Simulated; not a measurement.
# Ni4H4Er2, PBE: a self-consistent calculation at fixed positions

Program: an electronic-structure code (development build), plane waves with its own PAW datasets. The cell is a known structure type with other elements put in, at an estimated volume. It was generated, and needn't be a real material.

## Input

Lengths are in Å, energies in eV and positions fractional. Keys for the starting density, mixing and convergence are left out.

```yaml
crystal:
  lattice:
    - [3.74325677, 0.0, 0.0]
    - [-1.87162789, 3.24175742, 0.0]
    - [0.0, 0.0, 7.64320754]
  atoms:
    - { symbol: Ni, position: [0.3333, 0.6667, 0.25] }
    - { symbol: Ni, position: [0.3333, 0.6667, 0.75] }
    - { symbol: Ni, position: [0.6666, 0.3333, 0.25] }
    - { symbol: Ni, position: [0.6666, 0.3333, 0.75] }
    - { symbol: H, position: [0.6667, 0.3333, 0.0] }
    - { symbol: H, position: [0.6667, 0.3333, 0.5] }
    - { symbol: H, position: [0.3334, 0.6667, 0.0] }
    - { symbol: H, position: [0.3334, 0.6667, 0.5] }
    - { symbol: Er, position: [0.0, 0.0, 0.0] }
    - { symbol: Er, position: [0.0, 0.0, 0.5] }
kpoints:
  mp_grid: { grid: [6, 6, 3], shift: [0.0, 0.0, 0.5] }
magnetization:
  spin_polarized: true
scf:
  occupations: { method: fermi_dirac }
hamiltonian:
  pseudopotentials: { kind: paw }
  xc: pbe
basis:
  ecutwfc: 420
```

## Result

- Free energy: -47597.8777 eV per cell, -4759.7878 eV per atom (its zero depends on the PAW datasets)
- Energy extrapolated to zero smearing: -47597.7184 eV per cell
- Valence electrons: 120
- k-points at the start of the run: 56 (the crystal's symmetry wasn't imposed)
- Spin: collinear
- Total spin moment of the cell: about 0.0 μB

Electrons near each atom are the smooth valence density's integral over a sphere (radii in Å: Ni 1.38, H 0.66, Er 1.40). The spheres may overlap, only waves up to 11 Å⁻¹ are summed, and the values aren't ionic charges. The spin moments are the program's own, from other spheres that don't overlap.

| Atom | Electrons | Spin moment, μB |
|---|---|---|
| Ni 1 | 18.27 | -0.04 |
| Ni 2 | 18.27 | 0.04 |
| Ni 3 | 18.27 | 0.04 |
| Ni 4 | 18.27 | -0.04 |
| H 5 | 0.70 | 0.00 |
| H 6 | 0.70 | 0.00 |
| H 7 | 0.70 | 0.00 |
| H 8 | 0.70 | 0.00 |
| Er 9 | 20.16 | -2.63 |
| Er 10 | 20.16 | 2.63 |

Long-wave Fourier components of the smooth valence density, as its integral over the cell times exp(-iG·r), in electrons:

| h k l | d, Å | Re | Im |
|---|---|---|---|
| 0 0 2 | 3.822 | -23.8 | 0.00 |
| 0 1 0 | 3.242 | 0.79 | 0.00 |
| 1 0 0 | 3.242 | 0.77 | -0.01 |
| 1 -1 0 | 3.242 | 0.77 | -0.01 |
| 0 1 2 | 2.472 | 48.3 | 0.00 |
| 0 1 -2 | 2.472 | 48.3 | 0.00 |
| 1 0 2 | 2.472 | 48.3 | 0.01 |
| 1 0 -2 | 2.472 | 48.3 | 0.01 |
| 1 -1 2 | 2.472 | 48.3 | 0.01 |
| 1 -1 -2 | 2.472 | 48.3 | 0.01 |
| 0 0 4 | 1.911 | 61.0 | 0.00 |
| 1 1 0 | 1.872 | 59.8 | 0.01 |
| 1 -2 0 | 1.872 | 59.8 | 0.01 |
| 2 -1 0 | 1.872 | 59.8 | 0.02 |

This state isn't known to be the ground state. An open f shell has many self-consistent states, and a run often ends in a higher one.
